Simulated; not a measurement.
# K2SiF6, r2SCAN: a self-consistent calculation at fixed positions

Program: an electronic-structure code (development build), plane waves with its own PAW datasets. The cell is strained, with displaced atoms. It was generated, and needn't be a real material.

## Input

Lengths are in Å, energies in eV and positions fractional. Keys for the starting density, mixing and convergence are left out.

```yaml
crystal:
  lattice:
    - [-0.015409, 4.087572, 3.947099]
    - [3.698289, -0.036426, 3.968116]
    - [3.744487, 4.154787, -0.082624]
  atoms:
    - { symbol: K, position: [0.252125, 0.244409, 0.263964] }
    - { symbol: K, position: [0.742438, 0.746436, 0.751516] }
    - { symbol: Si, position: [0.017343, 0.99901, 0.990349] }
    - { symbol: F, position: [0.800666, 0.206383, 0.189968] }
    - { symbol: F, position: [0.220776, 0.788941, 0.202078] }
    - { symbol: F, position: [0.204712, 0.807686, 0.785215] }
    - { symbol: F, position: [0.779801, 0.206431, 0.787196] }
    - { symbol: F, position: [0.211969, 0.195087, 0.787322] }
    - { symbol: F, position: [0.791215, 0.787642, 0.218187] }
kpoints:
  mp_grid: { grid: [4, 4, 4], shift: [0.5, 0.0, 0.5] }
magnetization:
  spin_polarized: false
scf:
  occupations: { method: methfessel_paxton, width: 0.0137 }
  lower_state_search: "off"
hamiltonian:
  pseudopotentials: { kind: paw }
  xc: r2scan
basis:
  ecutwfc: 500
```

## Result

- Free energy: -8594.4165 eV per cell, -954.9352 eV per atom (its zero depends on the PAW datasets)
- Energy extrapolated to zero smearing: -8594.4165 eV per cell
- Valence electrons: 64
- k-points at the start of the run: 32
- Spin: not polarised

Electrons near each atom are the smooth valence density's integral over a sphere (radii in Å: K 1.40, Si 1.40, F 0.96). The spheres may overlap, only waves up to 11 Å⁻¹ are summed, and the values aren't ionic charges.

| Atom | Electrons |
|---|---|
| K 1 | 7.84 |
| K 2 | 7.84 |
| Si 3 | 10.22 |
| F 4 | 6.94 |
| F 5 | 6.84 |
| F 6 | 6.97 |
| F 7 | 6.80 |
| F 8 | 6.92 |
| F 9 | 6.82 |

Long-wave Fourier components of the smooth valence density, as the integral over the cell of the density times exp(-iG·r), in electrons:

| h k l | d, Å | Re | Im |
|---|---|---|---|
| 0 0 1 | 4.628 | 11.3 | 0.49 |
| 0 1 0 | 4.553 | 12.9 | 0.08 |
| 1 0 0 | 4.531 | 10.8 | -0.23 |
| 1 1 1 | 4.505 | 13.2 | 0.27 |
| 1 0 1 | 4.138 | 2.71 | 0.38 |
| 1 1 0 | 3.998 | 3.25 | -1.81 |
| 0 1 1 | 3.729 | 3.86 | 1.03 |
| 0 1 -1 | 2.912 | 2.47 | -1.12 |
| 2 1 1 | 2.839 | 2.02 | -0.60 |
| 1 1 2 | 2.780 | 2.49 | -1.95 |
| 1 -1 0 | 2.760 | 2.40 | -0.95 |
| 1 0 -1 | 2.748 | 2.35 | 0.86 |
| 1 2 1 | 2.705 | 3.25 | 0.37 |
| 1 0 2 | 2.489 | -0.45 | -0.16 |

This state isn't known to be the ground state.
